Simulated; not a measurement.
# Bi2Sb2O8, PBEsol with spin-orbit coupling: a self-consistent calculation at fixed positions

Program: an electronic-structure code (development build), plane waves with its own PAW datasets. The cell is strained, with displaced atoms. It was generated, and needn't be a real material.

## Input

Lengths are in Å, energies in eV and positions fractional. Keys for the starting density, mixing and convergence are left out.

```yaml
crystal:
  lattice:
    - [0.00033, 5.002477, -0.004764]
    - [5.602071, 0.000369, -0.000532]
    - [-1.629601, 2.506797, -5.928312]
  atoms:
    - { symbol: Bi, position: [0.766739, 0.750277, 0.522629] }
    - { symbol: Bi, position: [0.202484, 0.238466, 0.501755] }
    - { symbol: Sb, position: [0.991597, 0.028599, 0.010486] }
    - { symbol: Sb, position: [0.512488, 0.495328, 0.002043] }
    - { symbol: O, position: [0.011364, 0.983812, 0.687822] }
    - { symbol: O, position: [0.141346, 0.531573, 0.322306] }
    - { symbol: O, position: [0.012559, 0.063554, 0.285842] }
    - { symbol: O, position: [0.829766, 0.474516, 0.687244] }
    - { symbol: O, position: [0.372038, 0.202481, 0.896789] }
    - { symbol: O, position: [0.784645, 0.324412, 0.101554] }
    - { symbol: O, position: [0.655633, 0.818567, 0.10593] }
    - { symbol: O, position: [0.229244, 0.676214, 0.892454] }
kpoints:
  mp_grid: { grid: [4, 4, 3], shift: [0.5, 0.0, 0.0] }
magnetization:
  noncollinear: true
  spin_orbit: true
scf:
  occupations: { method: fermi_dirac, width: 0.0738 }
hamiltonian:
  pseudopotentials: { kind: paw_fr }
  xc: pbesol
basis:
  ecutwfc: 420
```

## Result

- Free energy: -41866.6760 eV per cell, -3488.8897 eV per atom (its zero depends on the PAW datasets)
- Energy extrapolated to zero smearing: -41866.6760 eV per cell
- Valence electrons: 108
- k-points at the start of the run: 24
- Spin: spinor wavefunctions, with every site's spin moment under 0.01 μB

Electrons near each atom are the smooth valence density's integral over a sphere (radii in Å: Bi 1.40, Sb 1.40, O 0.95). The spheres may overlap, only waves up to 11 Å⁻¹ are summed, and the values aren't ionic charges.

| Atom | Electrons |
|---|---|
| Bi 1 | 12.85 |
| Bi 2 | 13.00 |
| Sb 3 | 14.15 |
| Sb 4 | 13.61 |
| O 5 | 5.73 |
| O 6 | 5.69 |
| O 7 | 5.82 |
| O 8 | 5.75 |
| O 9 | 5.75 |
| O 10 | 5.81 |
| O 11 | 5.67 |
| O 12 | 5.57 |

Long-wave Fourier components of the smooth valence density, as the integral over the cell of the density times exp(-iG·r), in electrons:

| h k l | d, Å | Re | Im |
|---|---|---|---|
| 0 0 1 | 5.926 | 10.5 | 0.79 |
| 0 1 0 | 5.402 | -0.63 | -4.08 |
| 0 1 -1 | 4.653 | 1.51 | -1.30 |
| 1 0 1 | 4.612 | -11.7 | -0.15 |
| 1 0 0 | 4.606 | 16.0 | 2.03 |
| 1 -1 1 | 3.700 | 10.1 | 1.29 |
| 1 1 0 | 3.699 | 5.76 | -5.44 |
| 0 1 1 | 3.551 | -2.32 | -3.18 |
| 1 1 1 | 3.342 | 33.2 | 0.98 |
| 1 -1 0 | 3.338 | 33.6 | 2.46 |
| 1 0 2 | 3.103 | 14.6 | -1.30 |
| 1 0 -1 | 3.098 | -13.1 | 3.39 |
| 1 -1 2 | 2.971 | 27.0 | -3.91 |
| 1 1 -1 | 2.967 | 29.7 | 1.94 |

This state isn't known to be the ground state.
